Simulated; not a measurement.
# LaTe, r2SCANh: a self-consistent calculation at fixed positions

Program: an electronic-structure code (development build), plane waves with its own PAW datasets. The cell is a known structure type with other elements put in, at an estimated volume. It was generated, and needn't be a real material.

## Input

Lengths are in Å, energies in eV and positions fractional. Keys for the starting density, mixing and convergence are left out.

```yaml
crystal:
  lattice:
    - [0.0, 3.294124, 3.294124]
    - [3.294124, 0.0, 3.294124]
    - [3.294124, 3.294124, 0.0]
  atoms:
    - { symbol: La, position: [0.0, 0.0, 0.0] }
    - { symbol: Te, position: [0.5, 0.5, 0.5] }
kpoints:
  mp_grid: { grid: [3, 3, 3], shift: [0, 0, 0] }
magnetization:
  spin_polarized: false
scf:
  occupations: { method: cold, width: 0.0114 }
hamiltonian:
  pseudopotentials: { kind: paw }
  xc: r2scanh
basis:
  ecutwfc: 500
```

## Result

The hybrid ran on the mesh above. Its free energy and density were then corrected to a 5×5×5 mesh, by adding the change that an r2SCAN run showed between the two meshes.

- Free energy: -13263.1029 eV per cell, -6631.5515 eV per atom (its zero depends on the PAW datasets)
- Valence electrons: 27
- k-points at the start of the run: 4
- Spin: not polarised

Electrons near each atom are the smooth valence density's integral over a sphere (radii in Å: La 1.40, Te 1.40). The spheres may overlap, only waves up to 11 Å⁻¹ are summed, and the values aren't ionic charges.

| Atom | Electrons |
|---|---|
| La 1 | 8.13 |
| Te 2 | 14.25 |

Long-wave Fourier components of the smooth valence density, as its integral over the cell times exp(-iG·r), in electrons:

| h k l | d, Å | Re | Im |
|---|---|---|---|
| 0 0 1 | 3.804 | -5.78 | 0.00 |
| 0 1 0 | 3.804 | -5.78 | 0.00 |
| 1 0 0 | 3.804 | -5.78 | 0.00 |
| 1 1 1 | 3.804 | -5.78 | 0.00 |
| 0 1 1 | 3.294 | 14.7 | 0.00 |
| 1 0 1 | 3.294 | 14.7 | 0.00 |
| 1 1 0 | 3.294 | 14.7 | 0.00 |
| 0 1 -1 | 2.329 | 9.53 | 0.00 |
| 1 0 -1 | 2.329 | 9.53 | 0.00 |
| 1 1 2 | 2.329 | 9.53 | 0.00 |
| 1 -1 0 | 2.329 | 9.53 | 0.00 |
| 1 2 1 | 2.329 | 9.53 | 0.00 |
| 2 1 1 | 2.329 | 9.53 | 0.00 |
| 0 1 2 | 1.986 | -4.46 | 0.00 |

This state isn't known to be the ground state.
